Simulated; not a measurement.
# Pr6In2N2, r2SCAN: a self-consistent calculation at fixed positions

Program: an electronic-structure code (development build), plane waves with its own PAW datasets. The cell is a slab in vacuum. It was generated, and needn't be a real material.

## Input

Lengths are in Å, energies in eV and positions fractional. Keys for the starting density, mixing and convergence are left out.

```yaml
crystal:
  lattice:
    - [4.964295, 0.0, 0.0]
    - [-0.00291, 5.021267, 0.0]
    - [0.0, 0.0, 21.034024]
  atoms:
    - { symbol: Pr, position: [0.495114, 0.50632, 0.060994] }
    - { symbol: Pr, position: [0.453318, 0.509568, 0.296865] }
    - { symbol: Pr, position: [0.99208, 0.511784, 0.180002] }
    - { symbol: Pr, position: [0.962138, 0.528781, 0.414672] }
    - { symbol: Pr, position: [0.487361, 0.024397, 0.174492] }
    - { symbol: Pr, position: [0.47016, 0.050836, 0.412298] }
    - { symbol: In, position: [0.987758, 0.003271, 0.058053] }
    - { symbol: In, position: [0.9573, 0.999433, 0.290778] }
    - { symbol: "N", position: [0.472071, 0.528334, 0.176687] }
    - { symbol: "N", position: [0.467597, 0.511034, 0.411357] }
kpoints:
  mp_grid: { grid: [4, 4, 1], shift: [0.5, 0.5, 0.0] }
magnetization:
  spin_polarized: false
scf:
  occupations: { method: fermi_dirac, width: 0.0776 }
  lower_state_search: standard
hamiltonian:
  pseudopotentials: { kind: paw }
  xc: r2scan
basis:
  ecutwfc: 500
```

## Result

- Free energy: -53684.0797 eV per cell, -5368.4080 eV per atom (its zero depends on the PAW datasets)
- Energy extrapolated to zero smearing: -53683.6132 eV per cell
- Valence electrons: 114
- k-points at the start of the run: 8
- Spin: not polarised

Electrons near each atom are the smooth valence density's integral over a sphere (radii in Å: Pr 1.40, In 1.40, N 1.02). The spheres may overlap, only waves up to 11 Å⁻¹ are summed, and the values aren't ionic charges.

| Atom | Electrons |
|---|---|
| Pr 1 | 10.39 |
| Pr 2 | 10.48 |
| Pr 3 | 10.48 |
| Pr 4 | 10.44 |
| Pr 5 | 10.46 |
| Pr 6 | 10.47 |
| In 7 | 11.43 |
| In 8 | 11.51 |
| N 9 | 4.85 |
| N 10 | 4.82 |

Long-wave Fourier components of the smooth valence density, as its integral over the cell times exp(-iG·r), in electrons:

| h k l | d, Å | Re | Im |
|---|---|---|---|
| 0 0 1 | 21.034 | 4.32 | -77.1 |
| 0 0 2 | 10.517 | -7.30 | -1.06 |
| 0 0 3 | 7.011 | 2.23 | -26.3 |
| 0 0 4 | 5.258 | -9.19 | 3.78 |
| 0 1 0 | 5.021 | -6.40 | -0.17 |
| 1 0 0 | 4.964 | -5.98 | -0.84 |
| 0 1 1 | 4.884 | 4.00 | 5.54 |
| 0 1 -1 | 4.884 | 3.66 | -4.04 |
| 1 0 1 | 4.832 | 2.05 | 4.88 |
| 1 0 -1 | 4.832 | 3.73 | -4.02 |
| 0 1 2 | 4.531 | 1.33 | -2.28 |
| 0 1 -2 | 4.531 | 0.06 | 0.63 |
| 1 0 2 | 4.489 | 0.23 | -0.17 |
| 1 0 -2 | 4.489 | 0.23 | 1.30 |

This state isn't known to be the ground state.
